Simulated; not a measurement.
# Pt2Sb2, PBE: a self-consistent calculation at fixed positions

Program: an electronic-structure code (development build), plane waves with its own PAW datasets. The cell is strained, with displaced atoms. It was generated, and needn't be a real material.

## Input

Lengths are in Å, energies in eV and positions fractional. Keys for the starting density, mixing and convergence are left out.

```yaml
crystal:
  lattice:
    - [2.124793, 3.61524, -0.062991]
    - [-2.114047, 3.609036, -0.034407]
    - [-0.037872, -0.074505, 5.528517]
  atoms:
    - { symbol: Pt, position: [0.976307, 0.929166, 0.940567] }
    - { symbol: Pt, position: [0.990792, 0.974344, 0.467372] }
    - { symbol: Sb, position: [0.25675, 0.442801, 0.236571] }
    - { symbol: Sb, position: [0.647225, 0.724018, 0.751375] }
kpoints:
  mp_grid: { grid: [5, 5, 3], shift: [0.5, 0.0, 0.0] }
magnetization:
  spin_polarized: false
scf:
  occupations: { method: fermi_dirac }
  lower_state_search: "off"
hamiltonian:
  pseudopotentials: { kind: paw }
  xc: pbe
basis:
  ecutwfc: 420
```

## Result

- Free energy: -38013.4744 eV per cell, -9503.3686 eV per atom (its zero depends on the PAW datasets)
- Energy extrapolated to zero smearing: -38013.4478 eV per cell
- Valence electrons: 66
- k-points at the start of the run: 38
- Spin: not polarised

Electrons near each atom are the smooth valence density's integral over a sphere (radii in Å: Pt 1.40, Sb 1.40). The spheres may overlap, only waves up to 11 Å⁻¹ are summed, and the values aren't ionic charges.

| Atom | Electrons |
|---|---|
| Pt 1 | 17.52 |
| Pt 2 | 17.23 |
| Sb 3 | 13.40 |
| Sb 4 | 13.52 |

Long-wave Fourier components of the smooth valence density, as its integral over the cell times exp(-iG·r), in electrons:

| h k l | d, Å | Re | Im |
|---|---|---|---|
| 0 0 1 | 5.527 | 0.41 | 2.51 |
| 1 0 0 | 3.660 | 18.6 | 0.56 |
| 0 1 0 | 3.651 | 12.7 | 14.0 |
| 1 1 0 | 3.611 | 12.5 | 12.2 |
| 1 0 -1 | 3.088 | 16.0 | 3.54 |
| 1 1 -1 | 3.061 | -15.6 | 6.36 |
| 0 1 -1 | 3.049 | 11.3 | -5.75 |
| 0 1 1 | 3.044 | -15.4 | 10.7 |
| 1 0 1 | 3.016 | -17.1 | -2.99 |
| 1 1 1 | 2.986 | 10.6 | 1.85 |
| 0 0 2 | 2.763 | 0.22 | 9.67 |
| 1 0 -2 | 2.233 | 18.9 | -5.71 |
| 1 1 -2 | 2.224 | 20.4 | -4.18 |
| 0 1 -2 | 2.205 | 22.1 | -9.21 |

This state isn't known to be the ground state.
